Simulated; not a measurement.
# Lu2O6Ge2, PBE: a self-consistent calculation at fixed positions

Program: an electronic-structure code (development build), plane waves with its own PAW datasets. The cell is a known structure type with other elements put in, at an estimated volume. It was generated, and needn't be a real material.

## Input

Lengths are in Å, energies in eV and positions fractional. Keys for the starting density, mixing and convergence are left out.

```yaml
crystal:
  lattice:
    - [2.614563, 4.528551, 0.0]
    - [-2.614563, 4.528551, 0.0]
    - [-2.614563, 1.509513, 5.749028]
  atoms:
    - { symbol: Lu, position: [0.0, 0.0, 0.0] }
    - { symbol: Lu, position: [0.5, 0.0, 0.5] }
    - { symbol: O, position: [0.9713, 0.7787, 0.75] }
    - { symbol: O, position: [0.25, 0.2213, 0.75] }
    - { symbol: O, position: [0.5287, 0.5, 0.75] }
    - { symbol: O, position: [0.0287, 0.2213, 0.25] }
    - { symbol: O, position: [0.75, 0.7787, 0.25] }
    - { symbol: O, position: [0.4713, 0.5, 0.25] }
    - { symbol: Ge, position: [0.25, 0.5, 0.75] }
    - { symbol: Ge, position: [0.75, 0.5, 0.25] }
kpoints:
  mp_grid: { grid: [4, 5, 3], shift: [0.0, 0.0, 0.5] }
magnetization:
  spin_polarized: false
scf:
  occupations: { method: methfessel_paxton, width: 0.0747 }
  lower_state_search: "off"
hamiltonian:
  pseudopotentials: { kind: paw }
  xc: pbe
basis:
  ecutwfc: 420
```

## Result

- Free energy: -41450.1862 eV per cell, -4145.0186 eV per atom (its zero depends on the PAW datasets)
- Energy extrapolated to zero smearing: -41450.1860 eV per cell
- Valence electrons: 114
- k-points at the start of the run: 31
- Spin: not polarised

Electrons near each atom are the smooth valence density's integral over a sphere (radii in Å: Lu 1.40, O 0.95, Ge 1.40). The spheres may overlap, only waves up to 11 Å⁻¹ are summed, and the values aren't ionic charges.

| Atom | Electrons |
|---|---|
| Lu 1 | 22.77 |
| Lu 2 | 22.77 |
| O 3 | 6.09 |
| O 4 | 6.09 |
| O 5 | 6.09 |
| O 6 | 6.09 |
| O 7 | 6.09 |
| O 8 | 6.09 |
| Ge 9 | 18.49 |
| Ge 10 | 18.49 |

Long-wave Fourier components of the smooth valence density, as its integral over the cell times exp(-iG·r), in electrons:

| h k l | d, Å | Re | Im |
|---|---|---|---|
| 1 0 -1 | 4.009 | 10.9 | 0.00 |
| 1 1 1 | 4.009 | 10.9 | 0.00 |
| 0 1 0 | 4.009 | 10.9 | 0.00 |
| 1 0 1 | 3.123 | 60.5 | 0.00 |
| 1 1 -1 | 3.123 | 60.5 | 0.00 |
| 0 1 2 | 3.123 | 60.5 | 0.00 |
| 0 0 2 | 2.874 | -11.6 | 0.00 |
| 1 0 -2 | 2.744 | -0.03 | 0.00 |
| 1 1 2 | 2.744 | 0.02 | 0.00 |
| 2 1 0 | 2.615 | 38.4 | 0.00 |
| 1 2 1 | 2.615 | 38.4 | 0.00 |
| 1 -1 -1 | 2.615 | 38.4 | 0.00 |
| 2 1 1 | 2.380 | -17.6 | 0.00 |
| 2 1 -1 | 2.380 | 17.6 | 0.00 |

This state isn't known to be the ground state.
